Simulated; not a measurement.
# Mg4Se8, a composed functional: a self-consistent calculation at fixed positions

Program: an electronic-structure code (development build), plane waves with its own PAW datasets. The cell is a known structure type with other elements put in, then strained and with its atoms displaced. It was generated, and needn't be a real material.

## Input

Lengths are in Å, energies in eV and positions fractional. Keys for the starting density, mixing and convergence are left out.

```yaml
crystal:
  lattice:
    - [6.513265, 0.103534, -0.094347]
    - [0.103534, 6.356827, 0.057021]
    - [-0.094347, 0.057021, 7.001809]
  atoms:
    - { symbol: Mg, position: [0.022703, 0.992802, 0.989689] }
    - { symbol: Mg, position: [0.504365, 0.984442, 0.506822] }
    - { symbol: Mg, position: [0.496687, 0.497978, 0.980447] }
    - { symbol: Mg, position: [0.996534, 0.508788, 0.506529] }
    - { symbol: Se, position: [0.396796, 0.406418, 0.404325] }
    - { symbol: Se, position: [0.137034, 0.62105, 0.898436] }
    - { symbol: Se, position: [0.885129, 0.119003, 0.613374] }
    - { symbol: Se, position: [0.6054, 0.91055, 0.117027] }
    - { symbol: Se, position: [0.599997, 0.623038, 0.599353] }
    - { symbol: Se, position: [0.888857, 0.371899, 0.089024] }
    - { symbol: Se, position: [0.121141, 0.893057, 0.37801] }
    - { symbol: Se, position: [0.392048, 0.088581, 0.895558] }
kpoints:
  mp_grid: { grid: [3, 3, 3], shift: [0.5, 0.5, 0.0] }
magnetization:
  spin_polarized: false
scf:
  occupations: { method: fermi_dirac }
  lower_state_search: "off"
hamiltonian:
  pseudopotentials: { kind: paw }
  xc:
    exchange: { pbe: { weight: 1.0, kappa: 1.06, mu: 0.2713 } }
    correlation: pbe
basis:
  ecutwfc: 420
```

## Result

- Free energy: -51732.4882 eV per cell, -4311.0407 eV per atom (its zero depends on the PAW datasets)
- Energy extrapolated to zero smearing: -51732.4865 eV per cell
- Valence electrons: 168
- k-points at the start of the run: 14
- Spin: not polarised

Electrons near each atom are the smooth valence density's integral over a sphere (radii in Å: Mg 1.40, Se 1.40). The spheres may overlap, only waves up to 11 Å⁻¹ are summed, and the values aren't ionic charges.

| Atom | Electrons |
|---|---|
| Mg 1 | 8.95 |
| Mg 2 | 8.96 |
| Mg 3 | 8.86 |
| Mg 4 | 8.77 |
| Se 5 | 14.99 |
| Se 6 | 15.00 |
| Se 7 | 14.93 |
| Se 8 | 15.04 |
| Se 9 | 15.11 |
| Se 10 | 14.90 |
| Se 11 | 14.92 |
| Se 12 | 15.11 |

Long-wave Fourier components of the smooth valence density, as its integral over the cell times exp(-iG·r), in electrons:

| h k l | d, Å | Re | Im |
|---|---|---|---|
| 0 0 1 | 6.999 | 0.99 | 2.20 |
| 1 0 0 | 6.509 | -4.16 | -3.57 |
| 0 1 0 | 6.354 | 3.57 | 2.51 |
| 1 0 -1 | 4.835 | 2.66 | -2.49 |
| 0 1 1 | 4.747 | 4.30 | -4.81 |
| 1 0 1 | 4.700 | 2.64 | -3.39 |
| 0 1 -1 | 4.663 | 3.28 | -0.52 |
| 1 1 0 | 4.622 | 6.56 | -3.19 |
| 1 -1 0 | 4.474 | -5.80 | 4.41 |
| 1 1 -1 | 3.870 | -12.7 | -0.60 |
| 1 1 1 | 3.844 | -10.5 | 1.07 |
| 1 -1 -1 | 3.826 | -16.0 | -2.97 |
| 1 -1 1 | 3.716 | -20.0 | -2.67 |
| 0 0 2 | 3.499 | 52.9 | 1.82 |

This state isn't known to be the ground state.
